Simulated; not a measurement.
# Ga2TeGd2, r2SCAN +U: a self-consistent calculation at fixed positions

Program: an electronic-structure code (development build), plane waves with its own PAW datasets. The cell is a known structure type with other elements put in, at an estimated volume. It was generated, and needn't be a real material.

## Input

Lengths are in Å, energies in eV and positions fractional. Keys for the starting density, mixing and convergence are left out.

```yaml
crystal:
  lattice:
    - [0.0, 4.224499, 0.0]
    - [4.224499, 0.0, 0.0]
    - [2.112249, 2.112249, -6.681148]
  atoms:
    - { symbol: Ga, position: [0.25, 0.75, 0.5], spin: 0.0 }
    - { symbol: Ga, position: [0.75, 0.25, 0.5], spin: 0.0 }
    - { symbol: Te, position: [0.0, 0.0, 0.0], spin: 0.0 }
    - { symbol: Gd, position: [0.33933, 0.33933, 0.32134], spin: 7.0 }
    - { symbol: Gd, position: [0.66067, 0.66067, 0.67866], spin: -7.0 }
kpoints:
  mp_grid: { grid: [5, 5, 3], shift: [0.5, 0.5, 0.0] }
magnetization:
  spin_polarized: true
  magnetic_field: 13.62
scf:
  occupations: { method: methfessel_paxton, width: 0.0291 }
hamiltonian:
  pseudopotentials: { kind: paw }
  xc: r2scan
  hubbard:
    projectors: all-electron-ortho-atomic
    sites: [{ species: Gd, l: f, u_eff: 6.68 }]
basis:
  ecutwfc: 500
```

## Result

- Free energy: -33263.7533 eV per cell, -6652.7507 eV per atom (its zero depends on the PAW datasets)
- Energy extrapolated to zero smearing: -33263.7533 eV per cell
- Valence electrons: 78
- k-points at the start of the run: 24
- Spin: collinear
- Total spin moment of the cell: about 0.1 μB

Electrons near each atom are the smooth valence density's integral over a sphere (radii in Å: Ga 1.40, Te 1.40, Gd 1.40). The spheres may overlap, only waves up to 11 Å⁻¹ are summed, and the values aren't ionic charges. The spin moments are the program's own, from other spheres that don't overlap.

| Atom | Electrons | Spin moment, μB |
|---|---|---|
| Ga 1 | 12.87 | 0.01 |
| Ga 2 | 12.87 | 0.01 |
| Te 3 | 14.02 | 0.01 |
| Gd 4 | 16.24 | 7.04 |
| Gd 5 | 16.23 | -7.02 |

Long-wave Fourier components of the smooth valence density, as its integral over the cell times exp(-iG·r), in electrons:

| h k l | d, Å | Re | Im |
|---|---|---|---|
| 0 0 1 | 6.681 | -23.4 | 0.00 |
| 0 1 0 | 4.028 | -1.90 | 0.00 |
| 0 1 1 | 4.028 | -1.90 | 0.00 |
| 1 0 0 | 4.028 | -1.90 | 0.00 |
| 1 0 1 | 4.028 | -1.90 | 0.00 |
| 0 0 2 | 3.341 | 15.6 | 0.00 |
| 0 1 2 | 3.065 | 30.6 | 0.00 |
| 0 1 -1 | 3.065 | 30.6 | 0.00 |
| 1 0 2 | 3.065 | 30.6 | 0.00 |
| 1 0 -1 | 3.065 | 30.6 | 0.00 |
| 1 -1 0 | 2.987 | 11.8 | 0.00 |
| 1 1 1 | 2.987 | 11.8 | 0.00 |
| 1 1 2 | 2.727 | 17.4 | 0.00 |
| 1 -1 1 | 2.727 | 17.4 | 0.00 |

This state isn't known to be the ground state.
